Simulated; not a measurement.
# Rh6Sb4Mg, revPBE: a self-consistent calculation at fixed positions

Program: an electronic-structure code (development build), plane waves with its own PAW datasets. The cell is a known structure type with other elements put in, then strained and with its atoms displaced. It was generated, and needn't be a real material.

## Input

Lengths are in Å, energies in eV and positions fractional. Keys for the starting density, mixing and convergence are left out.

```yaml
crystal:
  lattice:
    - [3.579351, 6.515941, -0.096932]
    - [-3.619186, 6.53894, -0.201061]
    - [0.052131, -0.086133, 3.686394]
  atoms:
    - { symbol: Rh, position: [0.166432, 0.628528, 0.461235] }
    - { symbol: Rh, position: [0.640972, 0.152323, 0.586772] }
    - { symbol: Rh, position: [0.189819, 0.182908, 0.482259] }
    - { symbol: Rh, position: [0.523991, 0.917898, 0.073468] }
    - { symbol: Rh, position: [0.901381, 0.52949, 0.012476] }
    - { symbol: Rh, position: [0.523643, 0.514352, 0.052034] }
    - { symbol: Sb, position: [0.373501, 0.283065, 0.98587] }
    - { symbol: Mg, position: [0.002542, 0.99744, 0.96368] }
    - { symbol: Sb, position: [0.807837, 0.381255, 0.503872] }
    - { symbol: Sb, position: [0.383054, 0.781739, 0.504845] }
    - { symbol: Sb, position: [0.829226, 0.816779, 0.488166] }
kpoints:
  mp_grid: { grid: [3, 3, 5], shift: [0.0, 0.0, 0.5] }
magnetization:
  spin_polarized: false
scf:
  occupations: { method: fermi_dirac }
  lower_state_search: "off"
hamiltonian:
  pseudopotentials: { kind: paw }
  xc: revpbe
basis:
  ecutwfc: 420
```

## Result

- Free energy: -66334.1103 eV per cell, -6030.3737 eV per atom (its zero depends on the PAW datasets)
- Energy extrapolated to zero smearing: -66334.0432 eV per cell
- Valence electrons: 172
- k-points at the start of the run: 23
- Spin: not polarised

Electrons near each atom are the smooth valence density's integral over a sphere (radii in Å: Rh 1.40, Sb 1.40, Mg 1.40). The spheres may overlap, only waves up to 11 Å⁻¹ are summed, and the values aren't ionic charges.

| Atom | Electrons |
|---|---|
| Rh 1 | 16.86 |
| Rh 2 | 17.12 |
| Rh 3 | 16.62 |
| Rh 4 | 16.79 |
| Rh 5 | 16.67 |
| Rh 6 | 16.85 |
| Sb 7 | 13.82 |
| Mg 8 | 9.01 |
| Sb 9 | 13.79 |
| Sb 10 | 13.77 |
| Sb 11 | 14.31 |

Long-wave Fourier components of the smooth valence density, as its integral over the cell times exp(-iG·r), in electrons:

| h k l | d, Å | Re | Im |
|---|---|---|---|
| 1 1 0 | 6.522 | -10.2 | 0.83 |
| 0 1 0 | 6.315 | -7.75 | -0.41 |
| 1 0 0 | 6.287 | -12.9 | 3.28 |
| 1 2 0 | 3.730 | -11.2 | 9.68 |
| 2 1 0 | 3.713 | -8.29 | -1.11 |
| 0 0 1 | 3.682 | -12.9 | -5.99 |
| 1 -1 0 | 3.598 | -8.87 | -5.49 |
| 1 1 -1 | 3.272 | -1.15 | -11.4 |
| 2 2 0 | 3.261 | -3.96 | 2.14 |
| 0 1 -1 | 3.248 | -19.5 | -8.14 |
| 1 0 1 | 3.181 | -20.4 | 7.71 |
| 1 0 -1 | 3.174 | -10.2 | 1.75 |
| 0 2 0 | 3.158 | 0.29 | -3.11 |
| 1 1 1 | 3.145 | -14.3 | -0.18 |

This state isn't known to be the ground state.
